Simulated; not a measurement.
# Rh, PBE: a self-consistent calculation at fixed positions

Program: an electronic-structure code (development build), plane waves with its own PAW datasets. The cell is a known structure type with other elements put in, then strained and with its atoms displaced. It was generated, and needn't be a real material.

## Input

Lengths are in Å, energies in eV and positions fractional. Keys for the starting density, mixing and convergence are left out.

```yaml
crystal:
  lattice:
    - [-0.010106, 1.803697, 1.860773]
    - [1.878036, -0.024846, 1.875513]
    - [1.837171, 1.777572, 0.016019]
  atoms:
    - { symbol: Rh, position: [0.021497, 0.955347, 0.98179] }
kpoints:
  mp_grid: { grid: [8, 8, 8], shift: [0.5, 0.5, 0.5] }
magnetization:
  spin_polarized: false
scf:
  occupations: { method: cold, width: 0.0674 }
  lower_state_search: "off"
hamiltonian:
  pseudopotentials: { kind: paw }
  xc: pbe
basis:
  ecutwfc: 420
```

## Result

- Free energy: -6402.6888 eV per cell, -6402.6888 eV per atom (its zero depends on the PAW datasets)
- Energy extrapolated to zero smearing: -6402.6888 eV per cell
- Valence electrons: 17
- k-points at the start of the run: 256
- Spin: not polarised

Electrons near each atom are the smooth valence density's integral over a sphere (radii in Å: Rh 1.40). The spheres may overlap, only waves up to 11 Å⁻¹ are summed, and the values aren't ionic charges.

| Atom | Electrons |
|---|---|
| Rh 1 | 16.77 |

Long-wave Fourier components of the smooth valence density, as its integral over the cell times exp(-iG·r), in electrons:

| h k l | d, Å | Re | Im |
|---|---|---|---|
| 0 1 0 | 2.157 | 7.13 | 2.05 |
| 1 0 0 | 2.135 | 7.24 | -0.98 |
| 1 1 1 | 2.118 | 6.97 | 1.85 |
| 0 0 1 | 2.094 | 7.06 | 0.81 |
| 0 1 1 | 1.862 | 5.46 | 2.27 |
| 1 1 0 | 1.860 | 5.84 | 0.86 |
| 1 0 1 | 1.802 | 5.57 | -0.12 |
| 1 2 1 | 1.327 | 2.31 | 1.38 |
| 1 -1 0 | 1.313 | 2.38 | -1.05 |
| 1 0 -1 | 1.305 | 2.47 | -0.63 |
| 2 1 1 | 1.295 | 2.46 | 0.31 |
| 0 1 -1 | 1.294 | 2.44 | 0.41 |
| 1 1 2 | 1.277 | 2.21 | 0.87 |
| 0 2 1 | 1.133 | 1.17 | 0.94 |

This state isn't known to be the ground state.
